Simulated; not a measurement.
# P8Pa6, RPBE: a self-consistent calculation at fixed positions

Program: an electronic-structure code (development build), plane waves with its own PAW datasets. The cell matches entry 1539336 of the Crystallography Open Database, at 0.974 times its volume per atom.

## Input

Lengths are in Å, energies in eV and positions fractional. Keys for the starting density, mixing and convergence are left out.

```yaml
crystal:
  lattice:
    - [-4.084678, 4.084678, 4.084678]
    - [4.084678, -4.084678, 4.084678]
    - [4.084678, 4.084678, -4.084678]
  atoms:
    - { symbol: P, position: [0.166, 0.166, 0.166] }
    - { symbol: P, position: [0.834, 0.5, 0.0] }
    - { symbol: P, position: [0.5, 0.0, 0.334] }
    - { symbol: P, position: [0.0, 0.834, 0.5] }
    - { symbol: P, position: [0.334, 0.5, 0.0] }
    - { symbol: P, position: [0.666, 0.666, 0.666] }
    - { symbol: P, position: [0.0, 0.334, 0.5] }
    - { symbol: P, position: [0.5, 0.0, 0.834] }
    - { symbol: Pa, position: [0.25, 0.625, 0.375] }
    - { symbol: Pa, position: [0.375, 0.25, 0.625] }
    - { symbol: Pa, position: [0.75, 0.875, 0.125] }
    - { symbol: Pa, position: [0.125, 0.75, 0.875] }
    - { symbol: Pa, position: [0.625, 0.375, 0.25] }
    - { symbol: Pa, position: [0.875, 0.125, 0.75] }
kpoints:
  mp_grid: { grid: [3, 3, 3], shift: [0.5, 0.5, 0.5] }
magnetization:
  spin_polarized: false
scf:
  occupations: { method: fermi_dirac }
  lower_state_search: "off"
hamiltonian:
  pseudopotentials: { kind: paw }
  xc: rpbe
basis:
  ecutwfc: 420
```

## Result

- Free energy: -88086.9223 eV per cell, -6291.9230 eV per atom (its zero depends on the PAW datasets)
- Energy extrapolated to zero smearing: -88086.6433 eV per cell
- Valence electrons: 118
- k-points at the start of the run: 4
- Spin: not polarised

Electrons near each atom are the smooth valence density's integral over a sphere (radii in Å: P 1.39, Pa 1.40). The spheres may overlap, only waves up to 11 Å⁻¹ are summed, and the values aren't ionic charges.

| Atom | Electrons |
|---|---|
| P 1 | 4.84 |
| P 2 | 4.84 |
| P 3 | 4.84 |
| P 4 | 4.84 |
| P 5 | 4.84 |
| P 6 | 4.84 |
| P 7 | 4.84 |
| P 8 | 4.84 |
| Pa 9 | 9.80 |
| Pa 10 | 9.80 |
| Pa 11 | 9.80 |
| Pa 12 | 9.80 |
| Pa 13 | 9.80 |
| Pa 14 | 9.80 |

Long-wave Fourier components of the smooth valence density, as the integral over the cell of the density times exp(-iG·r), in electrons:

| h k l | d, Å | Re | Im |
|---|---|---|---|
| 0 1 1 | 3.335 | 4.49 | 11.9 |
| 0 1 -2 | 3.335 | 4.49 | 11.9 |
| 0 2 -1 | 3.335 | -4.49 | 11.9 |
| 1 0 1 | 3.335 | 4.49 | 11.9 |
| 1 0 -2 | 3.335 | -4.49 | -11.9 |
| 1 1 0 | 3.335 | 4.49 | 11.9 |
| 1 1 -2 | 3.335 | -4.49 | -11.9 |
| 1 -2 0 | 3.335 | 4.49 | 11.9 |
| 1 -2 1 | 3.335 | -4.49 | -11.9 |
| 2 0 -1 | 3.335 | 4.49 | -11.9 |
| 2 -1 0 | 3.335 | -4.49 | 11.9 |
| 2 -1 -1 | 3.335 | -4.49 | 11.9 |
| 0 0 2 | 2.888 | -5.23 | 0.00 |
| 0 2 0 | 2.888 | -5.23 | 0.00 |

This state isn't known to be the ground state.
